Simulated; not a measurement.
# AsIO6H3, PBE: a self-consistent calculation at fixed positions

Program: an electronic-structure code (development build), plane waves with its own PAW datasets. The cell is a known structure type with other elements put in, at an estimated volume, with no exact symmetry. It was generated, and needn't be a real material.

## Input

Lengths are in Å, energies in eV and positions fractional. Keys for the starting density, mixing and convergence are left out.

```yaml
crystal:
  lattice:
    - [4.789687, 0.0, 0.0]
    - [2.330994, 4.749544, 0.0]
    - [1.309526, 1.958487, 5.06889]
  atoms:
    - { symbol: As, position: [0.0, 0.0, 0.0] }
    - { symbol: I, position: [0.52212, 0.52248, 0.48254] }
    - { symbol: O, position: [0.7799, 0.4264, 0.7348] }
    - { symbol: O, position: [0.5422, 0.89, 0.3179] }
    - { symbol: O, position: [0.5049, 0.1288, 0.6672] }
    - { symbol: H, position: [0.692883, 0.131804, 0.69924] }
    - { symbol: O, position: [0.271, 0.5785, 0.2407] }
    - { symbol: O, position: [0.87, 0.3415, 0.2739] }
    - { symbol: H, position: [0.938767, 0.269294, 0.44834] }
    - { symbol: O, position: [0.1726, 0.6679, 0.7013] }
    - { symbol: H, position: [0.208726, 0.547688, 0.885459] }
kpoints:
  mp_grid: { grid: [4, 4, 4], shift: [0.0, 0.0, 0.0] }
magnetization:
  spin_polarized: false
scf:
  occupations: { method: fermi_dirac }
  lower_state_search: "off"
hamiltonian:
  pseudopotentials: { kind: paw }
  xc: pbe
basis:
  ecutwfc: 420
```

## Result

- Free energy: -15806.9072 eV per cell, -1436.9916 eV per atom (its zero depends on the PAW datasets)
- Energy extrapolated to zero smearing: -15806.8633 eV per cell
- Valence electrons: 71
- k-points at the start of the run: 36
- Spin: not polarised

Electrons near each atom are the smooth valence density's integral over a sphere (radii in Å: As 1.40, I 1.40, O 0.95, H 0.66). The spheres may overlap, only waves up to 11 Å⁻¹ are summed, and the values aren't ionic charges.

| Atom | Electrons |
|---|---|
| As 1 | 13.64 |
| I 2 | 16.93 |
| O 3 | 5.74 |
| O 4 | 5.70 |
| O 5 | 5.87 |
| H 6 | 1.16 |
| O 7 | 5.73 |
| O 8 | 5.88 |
| H 9 | 1.12 |
| O 10 | 5.91 |
| H 11 | 1.04 |

Long-wave Fourier components of the smooth valence density, as its integral over the cell times exp(-iG·r), in electrons:

| h k l | d, Å | Re | Im |
|---|---|---|---|
| 0 0 1 | 5.069 | -8.85 | -1.02 |
| 0 1 0 | 4.430 | -7.85 | 0.70 |
| 1 0 0 | 4.292 | -3.93 | 2.71 |
| 0 1 1 | 4.160 | 23.7 | 0.46 |
| 1 1 0 | 3.940 | 23.4 | -2.39 |
| 1 1 1 | 3.905 | -4.15 | 3.34 |
| 1 0 1 | 3.380 | 22.8 | -1.48 |
| 1 0 -1 | 3.180 | 23.8 | -4.12 |
| 0 1 -1 | 2.863 | 14.5 | -1.30 |
| 1 1 -1 | 2.662 | 8.13 | 2.08 |
| 0 1 2 | 2.650 | 5.93 | 0.19 |
| 1 1 2 | 2.630 | 21.9 | -2.02 |
| 1 2 1 | 2.621 | 9.46 | -0.81 |
| 1 -1 0 | 2.617 | -0.25 | 2.76 |

This state isn't known to be the ground state.
